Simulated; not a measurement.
# Cu4Si2Mg2S7, PBE: a self-consistent calculation at fixed positions

Program: an electronic-structure code (development build), plane waves with its own PAW datasets. The cell is a crystal's, with a point defect. It was generated, and needn't be a real material.

## Input

Lengths are in Å, energies in eV and positions fractional. Keys for the starting density, mixing and convergence are left out.

```yaml
crystal:
  lattice:
    - [7.488708, 0.057081, -0.115592]
    - [0.048665, 6.254227, 0.032428]
    - [-0.094439, 0.031075, 6.26545]
  atoms:
    - { symbol: Cu, position: [0.249145, 0.169373, 0.481837], spin: 1.0 }
    - { symbol: Cu, position: [0.255239, 0.827032, 0.999949], spin: 1.0 }
    - { symbol: Cu, position: [0.739926, 0.204002, 0.525102], spin: 1.0 }
    - { symbol: Cu, position: [0.746116, 0.791296, 0.017135], spin: 1.0 }
    - { symbol: Si, position: [0.99189, 0.33472, 0.914893], spin: 0.0 }
    - { symbol: Si, position: [0.515039, 0.662509, 0.489597], spin: 0.0 }
    - { symbol: Mg, position: [0.987123, 0.663049, 0.511663], spin: 0.0 }
    - { symbol: Mg, position: [0.483013, 0.341188, 0.980628], spin: 0.0 }
    - { symbol: S, position: [0.261121, 0.816296, 0.628771], spin: 0.0 }
    - { symbol: S, position: [0.781387, 0.175946, 0.144253], spin: 0.0 }
    - { symbol: S, position: [0.757996, 0.843159, 0.609383], spin: 0.0 }
    - { symbol: S, position: [0.021309, 0.333336, 0.630891], spin: 0.0 }
    - { symbol: S, position: [0.509295, 0.682251, 0.178724], spin: 0.0 }
    - { symbol: S, position: [0.986975, 0.639538, 0.104939], spin: 0.0 }
    - { symbol: S, position: [0.500096, 0.372617, 0.602361], spin: 0.0 }
kpoints:
  mp_grid: { grid: [3, 3, 3], shift: [0.0, 0.5, 0.5] }
magnetization:
  spin_polarized: true
scf:
  occupations: { method: fermi_dirac, width: 0.0477 }
hamiltonian:
  pseudopotentials: { kind: paw }
  xc: pbe
basis:
  ecutwfc: 420
```

## Result

- Free energy: -37937.1983 eV per cell, -2529.1466 eV per atom (its zero depends on the PAW datasets)
- Energy extrapolated to zero smearing: -37937.1982 eV per cell
- Valence electrons: 146
- k-points at the start of the run: 14
- Spin: collinear, with every site's spin moment under 0.01 μB

Electrons near each atom are the smooth valence density's integral over a sphere (radii in Å: Cu 1.40, Si 1.40, Mg 1.40, S 1.32). The spheres may overlap, only waves up to 11 Å⁻¹ are summed, and the values aren't ionic charges.

| Atom | Electrons |
|---|---|
| Cu 1 | 18.48 |
| Cu 2 | 18.40 |
| Cu 3 | 18.80 |
| Cu 4 | 18.84 |
| Si 5 | 4.00 |
| Si 6 | 4.35 |
| Mg 7 | 9.56 |
| Mg 8 | 8.89 |
| S 9 | 5.45 |
| S 10 | 5.31 |
| S 11 | 5.54 |
| S 12 | 5.97 |
| S 13 | 5.76 |
| S 14 | 5.59 |
| S 15 | 5.81 |

Long-wave Fourier components of the smooth valence density, as its integral over the cell times exp(-iG·r), in electrons:

| h k l | d, Å | Re | Im |
|---|---|---|---|
| 1 0 0 | 7.485 | -1.05 | 5.41 |
| 0 0 1 | 6.263 | -5.50 | 3.67 |
| 0 1 0 | 6.253 | 9.81 | 5.17 |
| 1 0 -1 | 4.878 | -11.4 | -0.49 |
| 1 1 0 | 4.836 | 1.57 | 3.61 |
| 1 -1 0 | 4.763 | -1.93 | -12.5 |
| 1 0 1 | 4.733 | -7.57 | 3.20 |
| 0 1 1 | 4.449 | 4.31 | 44.1 |
| 0 1 -1 | 4.402 | -7.29 | 45.7 |
| 1 1 -1 | 3.850 | 6.58 | -3.68 |
| 1 -1 -1 | 3.842 | 3.72 | 5.96 |
| 1 1 1 | 3.807 | 1.95 | 2.61 |
| 2 0 0 | 3.743 | -41.3 | 2.14 |
| 1 -1 1 | 3.742 | 6.44 | -1.79 |

This state isn't known to be the ground state.
